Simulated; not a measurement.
# La3Tl, HSE06: a self-consistent calculation at fixed positions

Program: an electronic-structure code (development build), plane waves with its own PAW datasets. The cell is a known structure type with other elements put in, then strained and with its atoms displaced. It was generated, and needn't be a real material.

## Input

Lengths are in Å, energies in eV and positions fractional. Keys for the starting density, mixing and convergence are left out.

```yaml
crystal:
  lattice:
    - [-0.100182, 3.925665, 4.030722]
    - [4.123258, -0.192364, 4.122904]
    - [3.9397, 3.834289, -0.008806]
  atoms:
    - { symbol: La, position: [0.256708, 0.243404, 0.279268] }
    - { symbol: La, position: [0.754858, 0.698362, 0.788309] }
    - { symbol: Tl, position: [0.033559, 0.969231, 0.942767] }
    - { symbol: La, position: [0.499368, 0.518695, 0.540588] }
kpoints:
  mp_grid: { grid: [2, 2, 3], shift: [0, 0, 0] }
magnetization:
  spin_polarized: false
scf:
  occupations: { method: methfessel_paxton, width: 0.0229 }
hamiltonian:
  pseudopotentials: { kind: paw }
  xc: hse06
basis:
  ecutwfc: 420
```

## Result

The hybrid ran on the mesh above. Its free energy and density were then corrected to a 4×4×4 mesh, by adding the change that a PBE run showed between the two meshes.

- Free energy: -30211.2722 eV per cell, -7552.8180 eV per atom (its zero depends on the PAW datasets)
- Valence electrons: 46
- k-points at the start of the run: 8
- Spin: not polarised

Electrons near each atom are the smooth valence density's integral over a sphere (radii in Å: La 1.40, Tl 1.40). The spheres may overlap, only waves up to 11 Å⁻¹ are summed, and the values aren't ionic charges.

| Atom | Electrons |
|---|---|
| La 1 | 8.23 |
| La 2 | 8.27 |
| Tl 3 | 11.37 |
| La 4 | 8.33 |

Long-wave Fourier components of the smooth valence density, as its integral over the cell times exp(-iG·r), in electrons:

| h k l | d, Å | Re | Im |
|---|---|---|---|
| 0 1 0 | 4.852 | 0.78 | 2.45 |
| 1 0 0 | 4.708 | 2.68 | -2.05 |
| 0 0 1 | 4.566 | 2.99 | 5.12 |
| 1 1 1 | 4.550 | 4.57 | 5.64 |
| 1 1 0 | 4.080 | 3.28 | -2.65 |
| 0 1 1 | 4.073 | 1.34 | 2.88 |
| 1 0 1 | 3.968 | 3.17 | 2.70 |
| 1 -1 0 | 2.947 | 17.3 | -3.82 |
| 1 2 1 | 2.910 | 16.1 | 2.45 |
| 0 1 -1 | 2.879 | 16.7 | 2.17 |
| 1 0 -1 | 2.855 | 15.9 | -1.34 |
| 2 1 1 | 2.811 | 16.4 | -1.13 |
| 1 1 2 | 2.748 | 13.7 | 0.27 |
| 0 2 1 | 2.519 | 2.91 | 5.26 |

This state isn't known to be the ground state.
